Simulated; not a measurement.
# KSb, PBE: a self-consistent calculation at fixed positions

Program: an electronic-structure code (development build), plane waves with its own PAW datasets. The cell is a known structure type with other elements put in, at an estimated volume. It was generated, and needn't be a real material.

## Input

Lengths are in Å, energies in eV and positions fractional. Keys for the starting density, mixing and convergence are left out.

```yaml
crystal:
  lattice:
    - [0.0, 3.356873, 3.356873]
    - [3.356873, 0.0, 3.356873]
    - [3.356873, 3.356873, 0.0]
  atoms:
    - { symbol: K, position: [0.0, 0.0, 0.0] }
    - { symbol: Sb, position: [0.5, 0.5, 0.5] }
kpoints:
  mp_grid: { grid: [5, 5, 5], shift: [0.0, 0.0, 0.0] }
magnetization:
  spin_polarized: false
scf:
  occupations: { method: gaussian, width: 0.0171 }
  lower_state_search: "off"
hamiltonian:
  pseudopotentials: { kind: paw }
  xc: pbe
basis:
  ecutwfc: 420
```

## Result

- Free energy: -8021.4238 eV per cell, -4010.7119 eV per atom (its zero depends on the PAW datasets)
- Energy extrapolated to zero smearing: -8021.4230 eV per cell
- Valence electrons: 24
- k-points at the start of the run: 10
- Spin: not polarised

Electrons near each atom are the smooth valence density's integral over a sphere (radii in Å: K 1.40, Sb 1.40). The spheres may overlap, only waves up to 11 Å⁻¹ are summed, and the values aren't ionic charges.

| Atom | Electrons |
|---|---|
| K 1 | 7.90 |
| Sb 2 | 12.96 |

Long-wave Fourier components of the smooth valence density, as its integral over the cell times exp(-iG·r), in electrons:

| h k l | d, Å | Re | Im |
|---|---|---|---|
| 0 0 1 | 3.876 | -4.51 | 0.00 |
| 0 1 0 | 3.876 | -4.51 | 0.00 |
| 1 0 0 | 3.876 | -4.51 | 0.00 |
| 1 1 1 | 3.876 | -4.51 | 0.00 |
| 0 1 1 | 3.357 | 15.1 | 0.00 |
| 1 0 1 | 3.357 | 15.1 | 0.00 |
| 1 1 0 | 3.357 | 15.1 | 0.00 |
| 0 1 -1 | 2.374 | 11.0 | 0.00 |
| 1 0 -1 | 2.374 | 11.0 | 0.00 |
| 1 1 2 | 2.374 | 11.0 | 0.00 |
| 1 -1 0 | 2.374 | 11.0 | 0.00 |
| 1 2 1 | 2.374 | 11.0 | 0.00 |
| 2 1 1 | 2.374 | 11.0 | 0.00 |
| 0 1 2 | 2.024 | -2.91 | 0.00 |

This state isn't known to be the ground state.
